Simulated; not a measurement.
# La4O, r2SCAN: a self-consistent calculation at fixed positions

Program: an electronic-structure code (development build), plane waves with its own PAW datasets. The system is an isolated atom, molecule or cluster in a periodic box.

## Input

Lengths are in Å, energies in eV and positions fractional. Keys for the starting density, mixing and convergence are left out.

```yaml
crystal:
  lattice:
    - [11.974336, 0.0, 0.0]
    - [0.0, 11.974336, 0.0]
    - [0.0, 0.0, 11.974336]
  atoms:
    - { symbol: La, position: [0.5, 0.329289102, 0.398495399] }
    - { symbol: La, position: [0.329289102, 0.5, 0.601504601] }
    - { symbol: O, position: [0.5, 0.5, 0.5] }
    - { symbol: La, position: [0.5, 0.670710898, 0.398495399] }
    - { symbol: La, position: [0.670710898, 0.5, 0.601504601] }
kpoints:
  mp_grid: { grid: [1, 1, 1], shift: [0.0, 0.0, 0.0] }
magnetization:
  spin_polarized: false
scf:
  occupations: { method: fermi_dirac, width: 0.0121 }
  lower_state_search: "off"
hamiltonian:
  pseudopotentials: { kind: paw }
  xc: r2scan
basis:
  ecutwfc: 500
```

## Result

- Free energy: -25619.6214 eV per cell, -5123.9243 eV per atom (its zero depends on the PAW datasets)
- Energy extrapolated to zero smearing: -25619.6207 eV per cell
- Valence electrons: 50
- k-points at the start of the run: 1
- Spin: not polarised

Electrons near each atom are the smooth valence density's integral over a sphere (radii in Å: La 1.40, O 0.95). The spheres may overlap, only waves up to 11 Å⁻¹ are summed, and the values aren't ionic charges.

| Atom | Electrons |
|---|---|
| La 1 | 8.14 |
| La 2 | 8.14 |
| O 3 | 5.71 |
| La 4 | 8.14 |
| La 5 | 8.14 |

Long-wave Fourier components of the smooth valence density, as its integral over the cell times exp(-iG·r), in electrons:

| h k l | d, Å | Re | Im |
|---|---|---|---|
| 0 0 1 | 11.974 | -38.6 | 0.00 |
| 0 1 0 | 11.974 | -35.9 | 0.00 |
| 1 0 0 | 11.974 | -35.9 | 0.00 |
| 0 1 1 | 8.467 | 28.1 | -5.41 |
| 0 1 -1 | 8.467 | 28.1 | 5.41 |
| 1 0 1 | 8.467 | 28.1 | 5.41 |
| 1 0 -1 | 8.467 | 28.1 | -5.41 |
| 1 1 0 | 8.467 | 24.2 | 0.00 |
| 1 -1 0 | 8.467 | 24.2 | 0.00 |
| 1 1 1 | 6.913 | -19.3 | 0.00 |
| 1 1 -1 | 6.913 | -19.3 | 0.00 |
| 1 -1 1 | 6.913 | -19.3 | 0.00 |
| 1 -1 -1 | 6.913 | -19.3 | 0.00 |
| 0 0 2 | 5.987 | 15.8 | 0.00 |

This state isn't known to be the ground state.
